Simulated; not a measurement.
# Eu, PBE0: a self-consistent calculation at fixed positions

Program: an electronic-structure code (development build), plane waves with its own PAW datasets. The system is an isolated atom, molecule or cluster in a periodic box.

## Input

Lengths are in Å, energies in eV and positions fractional. Keys for the starting density, mixing and convergence are left out.

```yaml
crystal:
  lattice:
    - [9.941071, 0.0, 0.0]
    - [0.0, 10.02051, 0.0]
    - [0.0, 0.0, 9.832647]
  atoms:
    - { symbol: Eu, position: [0.5, 0.5, 0.5], spin: 7.0 }
kpoints:
  mp_grid: { grid: [1, 1, 1], shift: [0, 0, 0] }
magnetization:
  spin_polarized: true
scf:
  occupations: { method: fermi_dirac }
hamiltonian:
  pseudopotentials: { kind: paw }
  xc: pbe0
basis:
  ecutwfc: 420
```

## Result

- Free energy: -8765.5504 eV per cell, -8765.5504 eV per atom (its zero depends on the PAW datasets)
- Energy extrapolated to zero smearing: -8765.5504 eV per cell
- Valence electrons: 17
- k-points at the start of the run: 1
- Spin: collinear
- Total spin moment of the cell: about 7.0 μB

Electrons near each atom are the smooth valence density's integral over a sphere (radii in Å: Eu 1.40). The spheres may overlap, only waves up to 11 Å⁻¹ are summed, and the values aren't ionic charges. The spin moments are the program's own, from other spheres that don't overlap.

| Atom | Electrons | Spin moment, μB |
|---|---|---|
| Eu 1 | 14.68 | 7.01 |

Long-wave Fourier components of the smooth valence density, as its integral over the cell times exp(-iG·r), in electrons:

| h k l | d, Å | Re | Im |
|---|---|---|---|
| 0 1 0 | 10.021 | -15.8 | 0.00 |
| 1 0 0 | 9.941 | -15.7 | 0.00 |
| 0 0 1 | 9.833 | -15.7 | 0.00 |
| 1 1 0 | 7.057 | 14.7 | 0.00 |
| 1 -1 0 | 7.057 | 14.7 | 0.00 |
| 0 1 1 | 7.018 | 14.7 | 0.00 |
| 0 1 -1 | 7.018 | 14.7 | 0.00 |
| 1 0 1 | 6.991 | 14.7 | 0.00 |
| 1 0 -1 | 6.991 | 14.7 | 0.00 |
| 1 1 1 | 5.733 | -13.9 | 0.00 |
| 1 1 -1 | 5.733 | -13.9 | 0.00 |
| 1 -1 1 | 5.733 | -13.9 | 0.00 |
| 1 -1 -1 | 5.733 | -13.9 | 0.00 |
| 0 2 0 | 5.010 | 13.2 | 0.00 |

This state isn't known to be the ground state.
